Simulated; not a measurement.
# Ag6Se4Rb2, PBE: a self-consistent calculation at fixed positions

Program: an electronic-structure code (development build), plane waves with its own PAW datasets. The cell matches entry 1510035 of the Crystallography Open Database, at 1.049 times its volume per atom.

## Input

Lengths are in Å, energies in eV and positions fractional. Keys for the starting density, mixing and convergence are left out.

```yaml
crystal:
  lattice:
    - [0.0, 4.477835, 0.0]
    - [8.460842, -2.238917, 0.0]
    - [3.647652, 0.0, -8.223639]
  atoms:
    - { symbol: Ag, position: [0.0568, 0.1136, 0.601] }
    - { symbol: Ag, position: [0.9432, 0.8864, 0.399] }
    - { symbol: Se, position: [0.5192, 0.0384, 0.7801] }
    - { symbol: Se, position: [0.4808, 0.9616, 0.2199] }
    - { symbol: Ag, position: [0.5922, 0.1844, 0.3559] }
    - { symbol: Ag, position: [0.4078, 0.8156, 0.6441] }
    - { symbol: Ag, position: [0.6891, 0.3782, 0.5587] }
    - { symbol: Ag, position: [0.3109, 0.6218, 0.4413] }
    - { symbol: Se, position: [0.1993, 0.3986, 0.3029] }
    - { symbol: Se, position: [0.8007, 0.6014, 0.6971] }
    - { symbol: Rb, position: [0.1358, 0.2716, 0.9531] }
    - { symbol: Rb, position: [0.8642, 0.7284, 0.0469] }
kpoints:
  mp_grid: { grid: [4, 3, 3], shift: [0.5, 0.0, 0.5] }
magnetization:
  spin_polarized: false
scf:
  occupations: { method: fermi_dirac }
  lower_state_search: "off"
hamiltonian:
  pseudopotentials: { kind: paw }
  xc: pbe
basis:
  ecutwfc: 420
```

## Result

- Free energy: -73959.4740 eV per cell, -6163.2895 eV per atom (its zero depends on the PAW datasets)
- Energy extrapolated to zero smearing: -73959.4714 eV per cell
- Valence electrons: 196
- k-points at the start of the run: 18
- Spin: not polarised

Electrons near each atom are the smooth valence density's integral over a sphere (radii in Å: Ag 1.40, Se 1.40, Rb 1.40). The spheres may overlap, only waves up to 11 Å⁻¹ are summed, and the values aren't ionic charges.

| Atom | Electrons |
|---|---|
| Ag 1 | 18.01 |
| Ag 2 | 18.01 |
| Se 3 | 15.00 |
| Se 4 | 15.00 |
| Ag 5 | 17.99 |
| Ag 6 | 17.99 |
| Ag 7 | 18.00 |
| Ag 8 | 18.00 |
| Se 9 | 14.94 |
| Se 10 | 14.94 |
| Rb 11 | 7.46 |
| Rb 12 | 7.46 |

Long-wave Fourier components of the smooth valence density, as its integral over the cell times exp(-iG·r), in electrons:

| h k l | d, Å | Re | Im |
|---|---|---|---|
| 0 0 1 | 8.224 | -73.3 | 0.00 |
| 0 1 0 | 7.734 | 18.4 | 0.00 |
| 0 1 1 | 7.302 | -3.43 | 0.00 |
| 0 1 -1 | 4.754 | 12.6 | 0.00 |
| 0 1 2 | 4.456 | -8.62 | 0.00 |
| 1 -1 0 | 4.301 | -18.5 | 0.00 |
| 1 0 0 | 4.301 | -18.5 | 0.00 |
| 0 2 1 | 4.220 | 23.0 | 0.00 |
| 0 0 2 | 4.112 | -10.8 | 0.00 |
| 1 0 1 | 4.001 | -11.4 | 0.00 |
| 1 -1 -1 | 4.001 | -11.4 | 0.00 |
| 0 2 0 | 3.867 | 4.60 | 0.00 |
| 0 2 2 | 3.651 | -26.4 | 0.00 |
| 1 0 -1 | 3.646 | 16.4 | 0.00 |

This state isn't known to be the ground state.
